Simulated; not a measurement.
# Mg2I4, r2SCAN: a self-consistent calculation at fixed positions

Program: an electronic-structure code (development build), plane waves with its own PAW datasets. The cell is strained, with displaced atoms. It was generated, and needn't be a real material.

## Input

Lengths are in Å, energies in eV and positions fractional. Keys for the starting density, mixing and convergence are left out.

```yaml
crystal:
  lattice:
    - [6.205316, 3.541079, -0.076404]
    - [-2.088732, 3.576227, 0.008514]
    - [4.076881, -0.04183, 6.828112]
  atoms:
    - { symbol: Mg, position: [0.982041, 0.016266, 0.993431] }
    - { symbol: Mg, position: [0.514627, 0.455878, 0.952802] }
    - { symbol: I, position: [0.285474, 0.346206, 0.761615] }
    - { symbol: I, position: [0.76925, 0.90745, 0.741554] }
    - { symbol: I, position: [0.203469, 0.077216, 0.189079] }
    - { symbol: I, position: [0.738847, 0.602299, 0.252607] }
kpoints:
  mp_grid: { grid: [3, 5, 3], shift: [0.5, 0.5, 0.5] }
magnetization:
  spin_polarized: false
scf:
  occupations: { method: gaussian, width: 0.0112 }
  lower_state_search: "off"
hamiltonian:
  pseudopotentials: { kind: paw }
  xc: r2scan
basis:
  ecutwfc: 500
```

## Result

- Free energy: -33971.2568 eV per cell, -5661.8761 eV per atom (its zero depends on the PAW datasets)
- Energy extrapolated to zero smearing: -33971.2568 eV per cell
- Valence electrons: 88
- k-points at the start of the run: 23
- Spin: not polarised

Electrons near each atom are the smooth valence density's integral over a sphere (radii in Å: Mg 1.40, I 1.40). The spheres may overlap, only waves up to 11 Å⁻¹ are summed, and the values aren't ionic charges.

| Atom | Electrons |
|---|---|
| Mg 1 | 8.92 |
| Mg 2 | 8.91 |
| I 3 | 15.22 |
| I 4 | 15.20 |
| I 5 | 15.21 |
| I 6 | 15.15 |

Long-wave Fourier components of the smooth valence density, as its integral over the cell times exp(-iG·r), in electrons:

| h k l | d, Å | Re | Im |
|---|---|---|---|
| 0 0 1 | 6.869 | 23.3 | 3.95 |
| 1 0 0 | 6.394 | 1.73 | 2.56 |
| 1 0 1 | 6.283 | 2.78 | -12.3 |
| 0 1 0 | 3.969 | 4.63 | -4.78 |
| 0 1 -1 | 3.961 | -2.31 | -7.44 |
| 1 0 -1 | 3.893 | 0.50 | 1.13 |
| 1 0 2 | 3.818 | -5.05 | -9.34 |
| 1 -1 1 | 3.598 | -11.6 | 1.36 |
| 2 0 1 | 3.571 | -4.22 | -0.54 |
| 1 1 0 | 3.567 | -6.57 | -0.74 |
| 0 0 2 | 3.435 | -28.2 | -2.19 |
| 1 -1 0 | 3.206 | 45.1 | -4.63 |
| 2 0 0 | 3.197 | -25.4 | 0.08 |
| 1 1 -1 | 3.175 | 49.3 | -0.47 |

This state isn't known to be the ground state.
